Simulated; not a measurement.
# B2Sc, PBE: a self-consistent calculation at fixed positions

Program: an electronic-structure code (development build), plane waves with its own PAW datasets. The cell is a known structure type with other elements put in, at an estimated volume. It was generated, and needn't be a real material.

## Input

Lengths are in Å, energies in eV and positions fractional. Keys for the starting density, mixing and convergence are left out.

```yaml
crystal:
  lattice:
    - [3.123804, 0.0, 0.0]
    - [-1.561902, 2.705294, 0.0]
    - [0.0, 0.0, 3.630315]
  atoms:
    - { symbol: B, position: [0.3333, 0.6667, 0.5] }
    - { symbol: B, position: [0.6666, 0.3333, 0.5] }
    - { symbol: Sc, position: [0.0, 0.0, 0.0] }
kpoints:
  mp_grid: { grid: [7, 7, 5], shift: [0.0, 0.0, 0.0] }
magnetization:
  spin_polarized: false
scf:
  occupations: { method: fermi_dirac }
  lower_state_search: "off"
hamiltonian:
  pseudopotentials: { kind: paw }
  xc: pbe
basis:
  ecutwfc: 420
```

## Result

- Free energy: -2450.1653 eV per cell, -816.7218 eV per atom (its zero depends on the PAW datasets)
- Energy extrapolated to zero smearing: -2450.1496 eV per cell
- Valence electrons: 17
- k-points at the start of the run: 48
- Spin: not polarised

Electrons near each atom are the smooth valence density's integral over a sphere (radii in Å: B 1.15, Sc 1.40). The spheres may overlap, only waves up to 11 Å⁻¹ are summed, and the values aren't ionic charges.

| Atom | Electrons |
|---|---|
| B 1 | 3.17 |
| B 2 | 3.17 |
| Sc 3 | 9.86 |

Long-wave Fourier components of the smooth valence density, as its integral over the cell times exp(-iG·r), in electrons:

| h k l | d, Å | Re | Im |
|---|---|---|---|
| 0 0 1 | 3.630 | 3.73 | 0.00 |
| 0 1 0 | 2.705 | 4.56 | 0.00 |
| 1 0 0 | 2.705 | 4.56 | 0.00 |
| 1 -1 0 | 2.705 | 4.56 | 0.00 |
| 0 1 1 | 2.169 | 5.23 | 0.00 |
| 0 1 -1 | 2.169 | 5.23 | 0.00 |
| 1 0 1 | 2.169 | 5.23 | 0.00 |
| 1 0 -1 | 2.169 | 5.23 | 0.00 |
| 1 -1 1 | 2.169 | 5.23 | 0.00 |
| 1 -1 -1 | 2.169 | 5.23 | 0.00 |
| 0 0 2 | 1.815 | 4.12 | 0.00 |
| 1 1 0 | 1.562 | 2.72 | 0.00 |
| 1 -2 0 | 1.562 | 2.72 | 0.00 |
| 2 -1 0 | 1.562 | 2.72 | 0.00 |

This state isn't known to be the ground state.
